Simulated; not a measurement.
# YbSi6, PBE: a self-consistent calculation at fixed positions

Program: an electronic-structure code (development build), plane waves with its own PAW datasets. The cell is a known structure type with other elements put in, at an estimated volume. It was generated, and needn't be a real material.

## Input

Lengths are in Å, energies in eV and positions fractional. Keys for the starting density, mixing and convergence are left out.

```yaml
crystal:
  lattice:
    - [5.18064762, 0.0, 0.0]
    - [0.0, 5.18064762, 0.0]
    - [0.0, 0.0, 5.18064762]
  atoms:
    - { symbol: Yb, position: [0.0, 0.0, 0.0] }
    - { symbol: Si, position: [0.207, 0.5, 0.5] }
    - { symbol: Si, position: [0.5, 0.207, 0.5] }
    - { symbol: Si, position: [0.793, 0.5, 0.5] }
    - { symbol: Si, position: [0.5, 0.793, 0.5] }
    - { symbol: Si, position: [0.5, 0.5, 0.207] }
    - { symbol: Si, position: [0.5, 0.5, 0.793] }
kpoints:
  mp_grid: { grid: [4, 4, 4], shift: [0.0, 0.0, 0.0] }
magnetization:
  spin_polarized: true
scf:
  occupations: { method: tetrahedron }
hamiltonian:
  pseudopotentials: { kind: paw }
  xc: pbe
basis:
  ecutwfc: 420
```

## Result

- Free energy: -17599.9713 eV per cell, -2514.2816 eV per atom (its zero depends on the PAW datasets)
- Valence electrons: 48
- k-points at the start of the run: 10
- Spin: collinear, with every site's spin moment under 0.01 μB

Electrons near each atom are the smooth valence density's integral over a sphere (radii in Å: Yb 1.40, Si 1.40). The spheres may overlap, only waves up to 11 Å⁻¹ are summed, and the values aren't ionic charges.

| Atom | Electrons |
|---|---|
| Yb 1 | 21.89 |
| Si 2 | 4.47 |
| Si 3 | 4.47 |
| Si 4 | 4.47 |
| Si 5 | 4.47 |
| Si 6 | 4.47 |
| Si 7 | 4.47 |

Long-wave Fourier components of the smooth valence density, as its integral over the cell times exp(-iG·r), in electrons:

| h k l | d, Å | Re | Im |
|---|---|---|---|
| 0 0 1 | 5.181 | 11.3 | 0.00 |
| 0 1 0 | 5.181 | 11.3 | 0.00 |
| 1 0 0 | 5.181 | 11.3 | 0.00 |
| 0 1 1 | 3.663 | 19.9 | 0.00 |
| 0 1 -1 | 3.663 | 19.9 | 0.00 |
| 1 0 1 | 3.663 | 19.9 | 0.00 |
| 1 0 -1 | 3.663 | 19.9 | 0.00 |
| 1 1 0 | 3.663 | 19.9 | 0.00 |
| 1 -1 0 | 3.663 | 19.9 | 0.00 |
| 1 1 1 | 2.991 | 17.9 | 0.00 |
| 1 1 -1 | 2.991 | 17.9 | 0.00 |
| 1 -1 1 | 2.991 | 17.9 | 0.00 |
| 1 -1 -1 | 2.991 | 17.9 | 0.00 |
| 0 0 2 | 2.590 | 16.7 | 0.00 |

This state isn't known to be the ground state.
